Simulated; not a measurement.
# CaF6Ti, PBE: a self-consistent calculation at fixed positions

Program: an electronic-structure code (development build), plane waves with its own PAW datasets. The cell is strained, with displaced atoms. It was generated, and needn't be a real material.

## Input

Lengths are in Å, energies in eV and positions fractional. Keys for the starting density, mixing and convergence are left out.

```yaml
crystal:
  lattice:
    - [2.968334, 1.703062, 4.825624]
    - [-2.969844, 1.67873, 4.835151]
    - [-2.990162, -5.123888, 0.018561]
  atoms:
    - { symbol: Ca, position: [0.977017, 0.515899, 0.524445] }
    - { symbol: F, position: [0.492952, 0.716306, 0.291443] }
    - { symbol: F, position: [0.957452, 0.220598, 0.752457] }
    - { symbol: F, position: [0.935832, 0.253269, 0.22579] }
    - { symbol: F, position: [0.488122, 0.306672, 0.72429] }
    - { symbol: F, position: [0.035627, 0.765175, 0.753535] }
    - { symbol: F, position: [0.067028, 0.726273, 0.271103] }
    - { symbol: Ti, position: [0.035755, 0.978537, 0.039023] }
kpoints:
  mp_grid: { grid: [4, 4, 4], shift: [0.0, 0.5, 0.5] }
magnetization:
  spin_polarized: false
scf:
  occupations: { method: fermi_dirac, width: 0.0197 }
  lower_state_search: "off"
hamiltonian:
  pseudopotentials: { kind: paw }
  xc: pbe
total_charge: -2
basis:
  ecutwfc: 420
```

## Result

- Free energy: -9168.1754 eV per cell, -1146.0219 eV per atom (its zero depends on the PAW datasets)
- Energy extrapolated to zero smearing: -9168.1612 eV per cell
- Valence electrons: 66
- k-points at the start of the run: 32
- Spin: not polarised

Electrons near each atom are the smooth valence density's integral over a sphere (radii in Å: Ca 1.40, F 0.96, Ti 1.40). The spheres may overlap, only waves up to 11 Å⁻¹ are summed, and the values aren't ionic charges.

| Atom | Electrons |
|---|---|
| Ca 1 | 8.91 |
| F 2 | 6.80 |
| F 3 | 6.78 |
| F 4 | 6.74 |
| F 5 | 6.73 |
| F 6 | 6.76 |
| F 7 | 6.77 |
| Ti 8 | 11.75 |

Long-wave Fourier components of the smooth valence density, as its integral over the cell times exp(-iG·r), in electrons:

| h k l | d, Å | Re | Im |
|---|---|---|---|
| 1 0 -1 | 4.847 | 5.55 | -1.75 |
| 1 1 0 | 4.835 | 14.4 | -0.58 |
| 0 0 1 | 4.829 | -0.61 | -0.82 |
| 0 1 0 | 4.825 | -1.02 | 2.19 |
| 0 1 1 | 4.212 | 28.2 | -3.21 |
| 1 0 0 | 4.181 | 26.7 | -1.58 |
| 1 1 -1 | 4.168 | 27.2 | 0.76 |
| 1 -1 -1 | 2.969 | 1.37 | -3.32 |
| 1 0 -2 | 2.966 | 0.56 | 5.70 |
| 1 1 1 | 2.965 | 1.38 | -3.10 |
| 1 2 0 | 2.959 | 1.98 | -3.11 |
| 2 1 -1 | 2.958 | 2.94 | 0.19 |
| 0 1 -1 | 2.945 | 3.00 | -0.69 |
| 1 -1 -2 | 2.539 | 6.53 | -1.65 |

This state isn't known to be the ground state.
